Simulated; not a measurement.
# Be2Cl4Cs2Pd, r2SCAN with spin-orbit coupling: a self-consistent calculation at fixed positions

Program: an electronic-structure code (development build), plane waves with its own PAW datasets. The cell is a known structure type with other elements put in, then strained and with its atoms displaced. It was generated, and needn't be a real material.

## Input

Lengths are in Å, energies in eV and positions fractional. Keys for the starting density, mixing and convergence are left out.

```yaml
crystal:
  lattice:
    - [-3.69403, 3.687408, 4.051313]
    - [3.697783, -3.725371, 4.08911]
    - [3.681449, 3.712789, -4.08571]
  atoms:
    - { symbol: Be, position: [0.344027, 0.353789, 0.009042] }
    - { symbol: Be, position: [0.643114, 0.650738, 0.014186] }
    - { symbol: Cl, position: [0.162309, 0.181204, 0.391421] }
    - { symbol: Cl, position: [0.19503, 0.84073, 0.998877] }
    - { symbol: Cl, position: [0.876781, 0.830572, 0.649075] }
    - { symbol: Cl, position: [0.749018, 0.161397, 0.929327] }
    - { symbol: Cs, position: [0.729895, 0.213611, 0.474812] }
    - { symbol: Cs, position: [0.279193, 0.764435, 0.490796] }
    - { symbol: Pd, position: [0.94906, 0.980378, 0.011093] }
kpoints:
  mp_grid: { grid: [4, 4, 4], shift: [0.5, 0.5, 0.0] }
magnetization:
  noncollinear: true
  spin_orbit: true
scf:
  occupations: { method: gaussian, width: 0.1368 }
hamiltonian:
  pseudopotentials: { kind: paw_fr }
  xc: r2scan
basis:
  ecutwfc: 500
```

## Result

- Free energy: -22843.4856 eV per cell, -2538.1651 eV per atom (its zero depends on the PAW datasets)
- Energy extrapolated to zero smearing: -22843.4810 eV per cell
- Valence electrons: 68
- k-points at the start of the run: 32
- Spin: spinor wavefunctions, with every site's spin moment under 0.01 μB

Electrons near each atom are the smooth valence density's integral over a sphere (radii in Å: Be 1.31, Cl 1.28, Cs 1.40, Pd 1.40). The spheres may overlap, only waves up to 11 Å⁻¹ are summed, and the values aren't ionic charges.

| Atom | Electrons |
|---|---|
| Be 1 | 1.20 |
| Be 2 | 1.27 |
| Cl 3 | 6.65 |
| Cl 4 | 6.55 |
| Cl 5 | 6.63 |
| Cl 6 | 6.56 |
| Cs 7 | 6.73 |
| Cs 8 | 6.74 |
| Pd 9 | 18.73 |

Long-wave Fourier components of the smooth valence density, as its integral over the cell times exp(-iG·r), in electrons:

| h k l | d, Å | Re | Im |
|---|---|---|---|
| 0 1 -1 | 5.501 | 19.9 | 2.40 |
| 0 1 0 | 5.470 | 27.1 | 1.84 |
| 1 0 -1 | 5.465 | 20.0 | 5.34 |
| 1 0 0 | 5.450 | 20.2 | 4.33 |
| 1 -1 0 | 5.234 | 8.28 | 1.90 |
| 0 0 1 | 5.216 | 8.82 | 0.85 |
| 1 1 -1 | 4.070 | 21.1 | 6.64 |
| 1 -1 1 | 3.700 | 11.3 | -0.37 |
| 1 -1 -1 | 3.690 | 9.98 | 1.93 |
| 0 2 -1 | 3.224 | 20.9 | 5.53 |
| 1 1 -2 | 3.218 | 16.9 | 2.74 |
| 2 0 -1 | 3.202 | 15.4 | 5.22 |
| 1 1 0 | 3.200 | 20.8 | 7.15 |
| 1 -2 1 | 3.077 | 9.67 | -3.34 |

A later search on this cell and these settings reached a state 6.0 meV per atom lower, so the state above isn't the ground state.
